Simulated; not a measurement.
# Mg2Si2Y, PBE: a self-consistent calculation at fixed positions

Program: an electronic-structure code (development build), plane waves with its own PAW datasets. The cell is a known structure type with other elements put in, then strained and with its atoms displaced. It was generated, and needn't be a real material.

## Input

Lengths are in Å, energies in eV and positions fractional. Keys for the starting density, mixing and convergence are left out.

```yaml
crystal:
  lattice:
    - [4.165036, -0.002227, 0.002455]
    - [-0.002227, 4.155784, -0.002436]
    - [0.00333, -0.003304, 5.645069]
  atoms:
    - { symbol: Mg, position: [0.953252, 0.536077, 0.513238] }
    - { symbol: Mg, position: [0.548892, 0.013465, 0.504232] }
    - { symbol: Si, position: [0.498044, 0.520079, 0.246422] }
    - { symbol: Si, position: [0.518324, 0.520348, 0.766417] }
    - { symbol: "Y", position: [0.039383, 0.981512, 0.977732] }
kpoints:
  mp_grid: { grid: [4, 4, 3], shift: [0.0, 0.5, 0.0] }
magnetization:
  spin_polarized: false
scf:
  occupations: { method: fermi_dirac }
  lower_state_search: "off"
hamiltonian:
  pseudopotentials: { kind: paw }
  xc: pbe
basis:
  ecutwfc: 420
```

## Result

- Free energy: -8968.4579 eV per cell, -1793.6916 eV per atom (its zero depends on the PAW datasets)
- Energy extrapolated to zero smearing: -8968.4298 eV per cell
- Valence electrons: 39
- k-points at the start of the run: 24
- Spin: not polarised

Electrons near each atom are the smooth valence density's integral over a sphere (radii in Å: Mg 1.40, Si 1.40, Y 1.40). The spheres may overlap, only waves up to 11 Å⁻¹ are summed, and the values aren't ionic charges.

| Atom | Electrons |
|---|---|
| Mg 1 | 9.41 |
| Mg 2 | 9.33 |
| Si 3 | 3.37 |
| Si 4 | 3.46 |
| Y 5 | 8.78 |

Long-wave Fourier components of the smooth valence density, as its integral over the cell times exp(-iG·r), in electrons:

| h k l | d, Å | Re | Im |
|---|---|---|---|
| 0 0 1 | 5.645 | -8.82 | 2.15 |
| 1 0 0 | 4.165 | 2.67 | 3.30 |
| 0 1 0 | 4.156 | 2.98 | 2.54 |
| 1 0 1 | 3.353 | 5.23 | -4.65 |
| 1 0 -1 | 3.350 | 5.71 | -7.09 |
| 0 1 -1 | 3.349 | 5.65 | -0.75 |
| 0 1 1 | 3.345 | 5.18 | 0.07 |
| 1 -1 0 | 2.943 | -6.22 | -3.65 |
| 1 1 0 | 2.940 | -6.52 | 1.15 |
| 0 0 2 | 2.822 | 16.4 | -0.02 |
| 1 -1 1 | 2.612 | 16.8 | 0.28 |
| 1 -1 -1 | 2.608 | 15.7 | 0.40 |
| 1 1 1 | 2.608 | 17.2 | -2.75 |
| 1 1 -1 | 2.608 | 16.9 | -2.52 |

This state isn't known to be the ground state.
